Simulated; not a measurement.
# Sr2Co2O4, PBE: a self-consistent calculation at fixed positions

Program: an electronic-structure code (development build), plane waves with its own PAW datasets. The cell is a known structure type with other elements put in, then strained and with its atoms displaced. It was generated, and needn't be a real material.

## Input

Lengths are in Å, energies in eV and positions fractional. Keys for the starting density, mixing and convergence are left out.

```yaml
crystal:
  lattice:
    - [3.5146, 0.035438, -0.040912]
    - [1.67634, -8.343074, 0.260166]
    - [0.044728, 0.134291, -3.817553]
  atoms:
    - { symbol: Sr, position: [0.337888, 0.342003, 0.737407] }
    - { symbol: Sr, position: [0.669734, 0.660515, 0.250027] }
    - { symbol: Co, position: [0.058867, 0.881061, 0.742157] }
    - { symbol: Co, position: [0.947108, 0.12366, 0.25623] }
    - { symbol: O, position: [0.939549, 0.107159, 0.744777] }
    - { symbol: O, position: [0.060985, 0.888009, 0.239044] }
    - { symbol: O, position: [0.173529, 0.639447, 0.760841] }
    - { symbol: O, position: [0.804741, 0.366536, 0.257042] }
kpoints:
  mp_grid: { grid: [5, 2, 5], shift: [0.5, 0.5, 0.0] }
magnetization:
  spin_polarized: false
scf:
  occupations: { method: methfessel_paxton, width: 0.1175 }
  lower_state_search: "off"
hamiltonian:
  pseudopotentials: { kind: paw }
  xc: pbe
basis:
  ecutwfc: 420
```

## Result

- Free energy: -19613.9382 eV per cell, -2451.7423 eV per atom (its zero depends on the PAW datasets)
- Energy extrapolated to zero smearing: -19613.9397 eV per cell
- Valence electrons: 78
- k-points at the start of the run: 25
- Spin: not polarised

Electrons near each atom are the smooth valence density's integral over a sphere (radii in Å: Sr 1.40, Co 1.39, O 0.95). The spheres may overlap, only waves up to 11 Å⁻¹ are summed, and the values aren't ionic charges.

| Atom | Electrons |
|---|---|
| Sr 1 | 8.16 |
| Sr 2 | 8.17 |
| Co 3 | 17.16 |
| Co 4 | 17.05 |
| O 5 | 5.68 |
| O 6 | 5.67 |
| O 7 | 5.64 |
| O 8 | 5.64 |

Long-wave Fourier components of the smooth valence density, as its integral over the cell times exp(-iG·r), in electrons:

| h k l | d, Å | Re | Im |
|---|---|---|---|
| 0 1 0 | 8.345 | 15.2 | 0.01 |
| 0 2 0 | 4.172 | -3.58 | 0.15 |
| 0 0 1 | 3.810 | -1.43 | -0.04 |
| 0 1 -1 | 3.559 | 10.1 | 0.59 |
| 1 0 0 | 3.451 | 32.3 | -0.08 |
| 1 1 0 | 3.425 | 32.6 | -0.33 |
| 0 1 1 | 3.380 | -11.2 | 1.44 |
| 1 -1 0 | 2.996 | 15.9 | -1.01 |
| 1 2 0 | 2.946 | 14.7 | -0.95 |
| 0 2 -1 | 2.914 | 15.5 | -1.31 |
| 0 3 0 | 2.782 | -4.12 | -0.09 |
| 0 2 1 | 2.722 | -14.7 | 0.32 |
| 1 0 1 | 2.605 | 18.5 | -0.05 |
| 1 1 1 | 2.557 | -21.3 | 0.45 |

This state isn't known to be the ground state.
